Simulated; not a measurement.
# Th2Cl8, Hartree-Fock: a self-consistent calculation at fixed positions

Program: an electronic-structure code (development build), plane waves with its own PAW datasets. The cell is a known structure type with other elements put in, at an estimated volume. It was generated, and needn't be a real material.

## Input

Lengths are in Å, energies in eV and positions fractional. Keys for the starting density, mixing and convergence are left out.

```yaml
crystal:
  lattice:
    - [-4.180206, 4.180206, 3.772566]
    - [4.180206, -4.180206, 3.772566]
    - [4.180206, 4.180206, -3.772566]
  atoms:
    - { symbol: Th, position: [0.0, 0.0, 0.0] }
    - { symbol: Th, position: [0.75, 0.25, 0.5] }
    - { symbol: Cl, position: [0.196, 0.916, 0.28] }
    - { symbol: Cl, position: [0.666, 0.886, 0.22] }
    - { symbol: Cl, position: [0.636, 0.916, 0.72] }
    - { symbol: Cl, position: [0.666, 0.446, 0.78] }
    - { symbol: Cl, position: [0.554, 0.334, 0.22] }
    - { symbol: Cl, position: [0.084, 0.804, 0.72] }
    - { symbol: Cl, position: [0.114, 0.334, 0.78] }
    - { symbol: Cl, position: [0.084, 0.364, 0.28] }
kpoints:
  mp_grid: { grid: [2, 2, 2], shift: [0, 0, 0] }
magnetization:
  spin_polarized: false
scf:
  occupations: { method: fermi_dirac }
hamiltonian:
  pseudopotentials: { kind: paw }
  xc: hf
basis:
  ecutwfc: 420
```

## Result

The hybrid ran on the mesh above. Its free energy and density were then corrected to a 3×3×3 mesh, by adding the change that a PBE run showed between the two meshes.

- Free energy: -34694.2803 eV per cell, -3469.4280 eV per atom (its zero depends on the PAW datasets)
- Valence electrons: 80
- k-points at the start of the run: 4
- Spin: not polarised

Electrons near each atom are the smooth valence density's integral over a sphere (radii in Å: Th 1.40, Cl 1.28). The spheres may overlap, only waves up to 11 Å⁻¹ are summed, and the values aren't ionic charges.

| Atom | Electrons |
|---|---|
| Th 1 | 8.61 |
| Th 2 | 8.61 |
| Cl 3 | 6.45 |
| Cl 4 | 6.45 |
| Cl 5 | 6.45 |
| Cl 6 | 6.45 |
| Cl 7 | 6.45 |
| Cl 8 | 6.45 |
| Cl 9 | 6.45 |
| Cl 10 | 6.45 |

Long-wave Fourier components of the smooth valence density, as its integral over the cell times exp(-iG·r), in electrons:

| h k l | d, Å | Re | Im |
|---|---|---|---|
| 0 1 0 | 5.601 | 9.24 | -9.24 |
| 0 1 -1 | 5.601 | 9.24 | 9.24 |
| 1 0 0 | 5.601 | 9.24 | 9.24 |
| 1 0 -1 | 5.601 | 9.24 | -9.24 |
| 1 -1 1 | 4.180 | 13.4 | 0.00 |
| 1 -1 -1 | 4.180 | 13.4 | 0.00 |
| 0 1 1 | 3.350 | -0.26 | -0.26 |
| 0 1 -2 | 3.350 | -0.26 | 0.26 |
| 1 0 1 | 3.350 | -0.26 | 0.26 |
| 1 0 -2 | 3.350 | -0.26 | -0.26 |
| 1 -2 0 | 3.350 | -0.26 | 0.26 |
| 1 -2 1 | 3.350 | -0.26 | -0.26 |
| 2 -1 0 | 3.350 | -0.26 | 0.26 |
| 2 -1 -1 | 3.350 | -0.26 | -0.26 |

This state isn't known to be the ground state.
